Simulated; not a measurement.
# RhSm2Ge8, r2SCAN: a self-consistent calculation at fixed positions

Program: an electronic-structure code (development build), plane waves with its own PAW datasets. The cell is a known structure type with other elements put in, then strained and with its atoms displaced. It was generated, and needn't be a real material.

## Input

Lengths are in Å, energies in eV and positions fractional. Keys for the starting density, mixing and convergence are left out.

```yaml
crystal:
  lattice:
    - [4.233712, -0.043559, 0.013311]
    - [-0.043559, 4.211762, -0.023698]
    - [0.034974, -0.062266, 10.900753]
  atoms:
    - { symbol: Rh, position: [0.94389, 0.975322, 0.996605] }
    - { symbol: Sm, position: [0.968261, 0.038984, 0.309642] }
    - { symbol: Sm, position: [0.949589, 0.978226, 0.703989] }
    - { symbol: Ge, position: [0.522681, 0.991124, 0.49669] }
    - { symbol: Ge, position: [0.983537, 0.576534, 0.516287] }
    - { symbol: Ge, position: [0.509096, 0.038358, 0.10406] }
    - { symbol: Ge, position: [0.028507, 0.530926, 0.118322] }
    - { symbol: Ge, position: [0.467553, 0.967897, 0.877901] }
    - { symbol: Ge, position: [0.042981, 0.524194, 0.88558] }
    - { symbol: Ge, position: [0.454767, 0.54511, 0.299864] }
    - { symbol: Ge, position: [0.491273, 0.453311, 0.701877] }
kpoints:
  mp_grid: { grid: [4, 4, 2], shift: [0.5, 0.0, 0.5] }
magnetization:
  spin_polarized: false
scf:
  occupations: { method: fermi_dirac }
  lower_state_search: standard
hamiltonian:
  pseudopotentials: { kind: paw }
  xc: r2scan
basis:
  ecutwfc: 500
```

## Result

- Free energy: -57346.6657 eV per cell, -5213.3332 eV per atom (its zero depends on the PAW datasets)
- Valence electrons: 161
- Spin: not polarised

Electrons near each atom are the smooth valence density's integral over a sphere (radii in Å: Rh 1.40, Sm 1.40, Ge 1.40). The spheres may overlap, only waves up to 11 Å⁻¹ are summed, and the values aren't ionic charges.

| Atom | Electrons |
|---|---|
| Rh 1 | 17.02 |
| Sm 2 | 13.89 |
| Sm 3 | 14.02 |
| Ge 4 | 12.98 |
| Ge 5 | 13.00 |
| Ge 6 | 13.34 |
| Ge 7 | 13.23 |
| Ge 8 | 13.32 |
| Ge 9 | 13.34 |
| Ge 10 | 12.95 |
| Ge 11 | 12.94 |

Long-wave Fourier components of the smooth valence density, as its integral over the cell times exp(-iG·r), in electrons:

| h k l | d, Å | Re | Im |
|---|---|---|---|
| 0 0 1 | 10.900 | 11.9 | 2.83 |
| 0 0 2 | 5.450 | 4.87 | 0.96 |
| 1 0 0 | 4.233 | 12.0 | 2.79 |
| 0 1 0 | 4.211 | 14.7 | 10.1 |
| 1 0 1 | 3.954 | 10.0 | -3.56 |
| 0 1 -1 | 3.943 | 12.3 | -1.53 |
| 1 0 -1 | 3.938 | 12.5 | -3.65 |
| 0 1 1 | 3.913 | 9.78 | -0.13 |
| 0 0 3 | 3.633 | 1.89 | -0.61 |
| 1 0 2 | 3.353 | 17.1 | 4.03 |
| 0 1 -2 | 3.350 | 19.2 | 3.45 |
| 1 0 -2 | 3.333 | 6.68 | 5.99 |
| 0 1 2 | 3.314 | 10.8 | 11.6 |
| 1 -1 0 | 3.017 | -11.6 | 6.07 |

This state isn't known to be the ground state.
